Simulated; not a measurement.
# Tm, PBE: a self-consistent calculation at fixed positions

Program: an electronic-structure code (development build), plane waves with its own PAW datasets. The cell is a known structure type with other elements put in, at an estimated volume. It was generated, and needn't be a real material.

## Input

Lengths are in Å, energies in eV and positions fractional. Keys for the starting density, mixing and convergence are left out.

```yaml
crystal:
  lattice:
    - [-1.946027, 1.946027, 1.946027]
    - [1.946027, -1.946027, 1.946027]
    - [1.946027, 1.946027, -1.946027]
  atoms:
    - { symbol: Tm, position: [0.0, 0.0, 0.0] }
kpoints:
  mp_grid: { grid: [6, 6, 6], shift: [0.5, 0.5, 0.5] }
magnetization:
  spin_polarized: false
scf:
  occupations: { method: fermi_dirac }
  lower_state_search: "off"
hamiltonian:
  pseudopotentials: { kind: paw }
  xc: pbe
basis:
  ecutwfc: 420
```

## Result

- Free energy: -12911.4269 eV per cell, -12911.4269 eV per atom (its zero depends on the PAW datasets)
- Energy extrapolated to zero smearing: -12911.2522 eV per cell
- Valence electrons: 23
- k-points at the start of the run: 14
- Spin: not polarised

Electrons near each atom are the smooth valence density's integral over a sphere (radii in Å: Tm 1.40). The spheres may overlap, only waves up to 11 Å⁻¹ are summed, and the values aren't ionic charges.

| Atom | Electrons |
|---|---|
| Tm 1 | 20.96 |

Long-wave Fourier components of the smooth valence density, as its integral over the cell times exp(-iG·r), in electrons:

| h k l | d, Å | Re | Im |
|---|---|---|---|
| 0 0 1 | 2.752 | 15.0 | 0.00 |
| 0 1 0 | 2.752 | 15.0 | 0.00 |
| 0 1 -1 | 2.752 | 15.0 | 0.00 |
| 1 0 0 | 2.752 | 15.0 | 0.00 |
| 1 0 -1 | 2.752 | 15.0 | 0.00 |
| 1 -1 0 | 2.752 | 15.0 | 0.00 |
| 1 1 -1 | 1.946 | 11.4 | 0.00 |
| 1 -1 1 | 1.946 | 11.4 | 0.00 |
| 1 -1 -1 | 1.946 | 11.4 | 0.00 |
| 2 -1 -1 | 1.589 | 8.89 | 0.00 |
| 1 0 -2 | 1.589 | 8.89 | 0.00 |
| 1 -2 0 | 1.589 | 8.89 | 0.00 |
| 1 -2 1 | 1.589 | 8.89 | 0.00 |
| 2 0 -1 | 1.589 | 8.89 | 0.00 |

This state isn't known to be the ground state.
